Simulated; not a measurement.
# Cr2F6, r2SCAN: a self-consistent calculation at fixed positions

Program: an electronic-structure code (development build), plane waves with its own PAW datasets. The cell matches entry 2102658 of the Crystallography Open Database, at 1.007 times its volume per atom.

## Input

Lengths are in Å, energies in eV and positions fractional. Keys for the starting density, mixing and convergence are left out.

```yaml
crystal:
  lattice:
    - [2.32429115, 1.34192711, 4.40049822]
    - [-2.32429115, 1.34192711, 4.40049822]
    - [0.0, -2.68386423, 4.40049822]
  atoms:
    - { symbol: Cr, position: [0.0, 0.0, 0.0], spin: 3.0 }
    - { symbol: Cr, position: [0.5, 0.5, 0.5], spin: -3.0 }
    - { symbol: F, position: [0.91, 0.59, 0.25] }
    - { symbol: F, position: [0.25, 0.91, 0.59] }
    - { symbol: F, position: [0.59, 0.25, 0.91] }
    - { symbol: F, position: [0.09, 0.41, 0.75] }
    - { symbol: F, position: [0.75, 0.09, 0.41] }
    - { symbol: F, position: [0.41, 0.75, 0.09] }
kpoints:
  mp_grid: { grid: [5, 5, 5], shift: [0.5, 0.5, 0.5] }
magnetization:
  spin_polarized: true
scf:
  occupations: { method: fermi_dirac }
hamiltonian:
  pseudopotentials: { kind: paw }
  xc: r2scan
basis:
  ecutwfc: 500
```

## Result

- Free energy: -11631.1808 eV per cell, -1453.8976 eV per atom (its zero depends on the PAW datasets)
- Energy extrapolated to zero smearing: -11631.1808 eV per cell
- Valence electrons: 70
- k-points at the start of the run: 23
- Spin: collinear
- Total spin moment of the cell: about 0.0 μB

Electrons near each atom are the smooth valence density's integral over a sphere (radii in Å: Cr 1.40, F 0.96). The spheres may overlap, only waves up to 11 Å⁻¹ are summed, and the values aren't ionic charges. The spin moments are the program's own, from other spheres that don't overlap.

| Atom | Electrons | Spin moment, μB |
|---|---|---|
| Cr 1 | 14.46 | 2.35 |
| Cr 2 | 14.46 | -2.35 |
| F 3 | 6.81 | 0.00 |
| F 4 | 6.81 | 0.00 |
| F 5 | 6.81 | 0.00 |
| F 6 | 6.81 | 0.00 |
| F 7 | 6.81 | 0.00 |
| F 8 | 6.81 | 0.00 |

Long-wave Fourier components of the smooth valence density, as its integral over the cell times exp(-iG·r), in electrons:

| h k l | d, Å | Re | Im |
|---|---|---|---|
| 1 0 1 | 3.437 | 20.6 | 0.00 |
| 1 1 0 | 3.437 | 20.6 | 0.00 |
| 0 1 1 | 3.437 | 20.6 | 0.00 |
| 1 1 2 | 2.552 | 15.7 | 0.00 |
| 2 1 1 | 2.552 | 15.7 | 0.00 |
| 1 2 1 | 2.552 | 15.7 | 0.00 |
| 0 1 -1 | 2.324 | 1.51 | 0.00 |
| 1 0 -1 | 2.324 | 1.51 | 0.00 |
| 1 -1 0 | 2.324 | 1.51 | 0.00 |
| 2 2 2 | 2.200 | -11.8 | 0.00 |
| 1 0 2 | 2.055 | -21.4 | 0.00 |
| 1 2 0 | 2.055 | 21.4 | 0.00 |
| 2 1 0 | 2.055 | -21.4 | 0.00 |
| 0 1 2 | 2.055 | 21.4 | 0.00 |

This state isn't known to be the ground state.
